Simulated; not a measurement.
# Cl8Pa2, PBE with spin-orbit coupling: a self-consistent calculation at fixed positions

Program: an electronic-structure code (development build), plane waves with its own PAW datasets. The cell is a known structure type with other elements put in, then strained and with its atoms displaced. It was generated, and needn't be a real material.

## Input

Lengths are in Å, energies in eV and positions fractional. Keys for the starting density, mixing and convergence are left out.

```yaml
crystal:
  lattice:
    - [-3.964505, 4.106294, 3.925426]
    - [3.952418, -3.997678, 3.79157]
    - [4.164444, 4.197616, -3.804975]
  atoms:
    - { symbol: Cl, position: [0.367894, 0.803692, 0.549391] }
    - { symbol: Cl, position: [0.799423, 0.743397, 0.434072] }
    - { symbol: Cl, position: [0.731581, 0.802114, 0.943035] }
    - { symbol: Cl, position: [0.800396, 0.358313, 0.043903] }
    - { symbol: Cl, position: [0.647505, 0.192969, 0.447711] }
    - { symbol: Cl, position: [0.195445, 0.630791, 0.934465] }
    - { symbol: Cl, position: [0.251474, 0.194875, 0.044161] }
    - { symbol: Cl, position: [0.199215, 0.241821, 0.559251] }
    - { symbol: Pa, position: [0.118015, 0.864177, 0.241857] }
    - { symbol: Pa, position: [0.870539, 0.137565, 0.74298] }
kpoints:
  mp_grid: { grid: [3, 3, 3], shift: [0.0, 0.0, 0.0] }
magnetization:
  noncollinear: true
  spin_orbit: true
scf:
  occupations: { method: gaussian, width: 0.0394 }
hamiltonian:
  pseudopotentials: { kind: paw_fr }
  xc: pbe
basis:
  ecutwfc: 420
```

## Result

- Free energy: -36107.4494 eV per cell, -3610.7449 eV per atom (its zero depends on the PAW datasets)
- Energy extrapolated to zero smearing: -36107.4371 eV per cell
- Valence electrons: 82
- k-points at the start of the run: 14
- Spin: spinor wavefunctions, with every site's spin moment under 0.01 μB

Electrons near each atom are the smooth valence density's integral over a sphere (radii in Å: Cl 1.28, Pa 1.40). The spheres may overlap, only waves up to 11 Å⁻¹ are summed, and the values aren't ionic charges.

| Atom | Electrons |
|---|---|
| Cl 1 | 6.28 |
| Cl 2 | 6.27 |
| Cl 3 | 6.24 |
| Cl 4 | 6.33 |
| Cl 5 | 6.34 |
| Cl 6 | 6.30 |
| Cl 7 | 6.25 |
| Cl 8 | 6.30 |
| Pa 9 | 9.70 |
| Pa 10 | 9.78 |

Long-wave Fourier components of the smooth valence density, as its integral over the cell times exp(-iG·r), in electrons:

| h k l | d, Å | Re | Im |
|---|---|---|---|
| 0 0 1 | 5.945 | 0.26 | 0.91 |
| 1 0 0 | 5.731 | 12.5 | 0.86 |
| 1 -1 0 | 5.662 | -1.06 | 0.85 |
| 1 0 -1 | 5.601 | 12.4 | -0.23 |
| 0 1 0 | 5.578 | 12.3 | -0.21 |
| 0 1 -1 | 5.570 | -15.8 | 0.51 |
| 1 -1 1 | 4.147 | -18.6 | -1.35 |
| 1 -1 -1 | 4.055 | 18.7 | 0.46 |
| 1 1 -1 | 3.857 | -1.69 | 0.24 |
| 1 0 1 | 3.418 | 1.64 | -0.80 |
| 0 1 1 | 3.359 | -0.23 | -0.24 |
| 0 1 -2 | 3.354 | 2.55 | 0.35 |
| 1 0 -2 | 3.335 | 0.43 | 0.43 |
| 2 -1 0 | 3.313 | 0.05 | -1.91 |

A later search on this cell and these settings reached a state 28 meV per atom lower, so the state above isn't the ground state.
